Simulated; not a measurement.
# CuGa2, r2SCANh: a self-consistent calculation at fixed positions

Program: an electronic-structure code (development build), plane waves with its own PAW datasets. The cell is a known structure type with other elements put in, then strained and with its atoms displaced. It was generated, and needn't be a real material.

## Input

Lengths are in Å, energies in eV and positions fractional. Keys for the starting density, mixing and convergence are left out.

```yaml
crystal:
  lattice:
    - [-0.115259, 2.885561, 2.870824]
    - [2.814634, -0.058194, 2.813758]
    - [2.8125, 2.826362, -0.05606]
  atoms:
    - { symbol: Cu, position: [0.97565, 0.957869, 0.043084], spin: 1.0 }
    - { symbol: Ga, position: [0.26317, 0.231445, 0.227122], spin: 0.0 }
    - { symbol: Ga, position: [0.793215, 0.761594, 0.744954], spin: 0.0 }
kpoints:
  mp_grid: { grid: [3, 3, 3], shift: [0, 0, 0] }
magnetization:
  spin_polarized: true
scf:
  occupations: { method: fermi_dirac }
hamiltonian:
  pseudopotentials: { kind: paw }
  xc: r2scanh
basis:
  ecutwfc: 500
```

## Result

The hybrid ran on the mesh above. Its free energy and density were then corrected to a 5×5×5 mesh, by adding the change that an r2SCAN run showed between the two meshes.

- Free energy: -14209.7864 eV per cell, -4736.5955 eV per atom (its zero depends on the PAW datasets)
- Valence electrons: 45
- k-points at the start of the run: 14
- Spin: collinear, with every site's spin moment under 0.01 μB

Electrons near each atom are the smooth valence density's integral over a sphere (radii in Å: Cu 1.40, Ga 1.40). The spheres may overlap, only waves up to 11 Å⁻¹ are summed, and the values aren't ionic charges.

| Atom | Electrons |
|---|---|
| Cu 1 | 19.02 |
| Ga 2 | 12.09 |
| Ga 3 | 12.18 |

Long-wave Fourier components of the smooth valence density, as its integral over the cell times exp(-iG·r), in electrons:

| h k l | d, Å | Re | Im |
|---|---|---|---|
| 1 0 0 | 3.409 | 17.0 | 2.05 |
| 0 1 0 | 3.320 | 16.5 | 4.05 |
| 0 0 1 | 3.317 | 15.7 | -4.01 |
| 1 1 1 | 3.232 | 10.3 | 2.54 |
| 1 0 1 | 2.883 | -3.24 | -0.12 |
| 1 1 0 | 2.869 | -4.10 | 8.54 |
| 0 1 1 | 2.868 | -3.09 | -2.00 |
| 1 -1 0 | 2.076 | 25.6 | -4.12 |
| 1 0 -1 | 2.069 | 24.3 | 1.05 |
| 0 1 -1 | 2.034 | 23.9 | 4.93 |
| 2 1 1 | 2.033 | 23.7 | 0.18 |
| 1 1 2 | 1.993 | 24.4 | -1.11 |
| 1 2 1 | 1.989 | 23.3 | 3.91 |
| 1 -1 -1 | 1.769 | 10.7 | 1.42 |

This state isn't known to be the ground state.
